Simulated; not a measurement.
# As4Nb5Pd4, r2SCAN: a self-consistent calculation at fixed positions

Program: an electronic-structure code (development build), plane waves with its own PAW datasets. The cell is strained, with displaced atoms. It was generated, and needn't be a real material.

## Input

Lengths are in Å, energies in eV and positions fractional. Keys for the starting density, mixing and convergence are left out.

```yaml
crystal:
  lattice:
    - [0.001211, -0.001509, 3.748055]
    - [5.160912, -5.179219, 1.877778]
    - [5.144628, 5.164146, -1.874438]
  atoms:
    - { symbol: As, position: [0.255847, 0.821322, 0.308855] }
    - { symbol: As, position: [0.077577, 0.69996, 0.821139] }
    - { symbol: As, position: [0.77273, 0.174485, 0.702889] }
    - { symbol: As, position: [0.94624, 0.318782, 0.206567] }
    - { symbol: Nb, position: [0.40624, 0.938793, 0.702195] }
    - { symbol: Nb, position: [0.321979, 0.294872, 0.923663] }
    - { symbol: Nb, position: [0.626697, 0.051643, 0.318347] }
    - { symbol: Nb, position: [0.728794, 0.684255, 0.079427] }
    - { symbol: Pd, position: [0.094738, 0.299352, 0.502395] }
    - { symbol: Pd, position: [0.396081, 0.463494, 0.283978] }
    - { symbol: Pd, position: [0.893112, 0.713231, 0.483658] }
    - { symbol: Pd, position: [0.592361, 0.509194, 0.698738] }
    - { symbol: Nb, position: [0.028765, 0.999196, 0.010532] }
kpoints:
  mp_grid: { grid: [5, 3, 3], shift: [0.0, 0.0, 0.5] }
magnetization:
  spin_polarized: false
scf:
  occupations: { method: methfessel_paxton, width: 0.0204 }
  lower_state_search: "off"
hamiltonian:
  pseudopotentials: { kind: paw }
  xc: r2scan
basis:
  ecutwfc: 500
```

## Result

- Free energy: -70224.8886 eV per cell, -5401.9145 eV per atom (its zero depends on the PAW datasets)
- Energy extrapolated to zero smearing: -70224.8885 eV per cell
- Valence electrons: 197
- k-points at the start of the run: 23
- Spin: not polarised

Electrons near each atom are the smooth valence density's integral over a sphere (radii in Å: As 1.40, Nb 1.40, Pd 1.40). The spheres may overlap, only waves up to 11 Å⁻¹ are summed, and the values aren't ionic charges.

| Atom | Electrons |
|---|---|
| As 1 | 14.88 |
| As 2 | 14.69 |
| As 3 | 14.82 |
| As 4 | 15.25 |
| Nb 5 | 11.45 |
| Nb 6 | 11.36 |
| Nb 7 | 11.46 |
| Nb 8 | 11.37 |
| Pd 9 | 17.84 |
| Pd 10 | 17.94 |
| Pd 11 | 17.70 |
| Pd 12 | 17.60 |
| Nb 13 | 11.64 |

Long-wave Fourier components of the smooth valence density, as its integral over the cell times exp(-iG·r), in electrons:

| h k l | d, Å | Re | Im |
|---|---|---|---|
| 0 1 0 | 7.311 | -14.2 | -1.52 |
| 0 0 1 | 7.289 | -17.7 | -2.87 |
| 0 1 -1 | 5.171 | 7.37 | -1.29 |
| 0 1 1 | 5.153 | 6.08 | 3.86 |
| 0 2 0 | 3.655 | -19.3 | 6.96 |
| 0 0 2 | 3.645 | -25.5 | 4.40 |
| 1 1 -1 | 3.525 | 10.9 | -3.68 |
| 1 1 0 | 3.523 | 6.52 | 1.05 |
| 1 0 0 | 3.523 | 12.2 | -1.02 |
| 1 0 -1 | 3.522 | 9.32 | -0.35 |
| 0 2 -1 | 3.272 | -15.1 | -4.08 |
| 0 1 -2 | 3.266 | 18.0 | 0.17 |
| 0 2 1 | 3.263 | 29.1 | -4.58 |
| 0 1 2 | 3.257 | -3.76 | 6.99 |

This state isn't known to be the ground state.
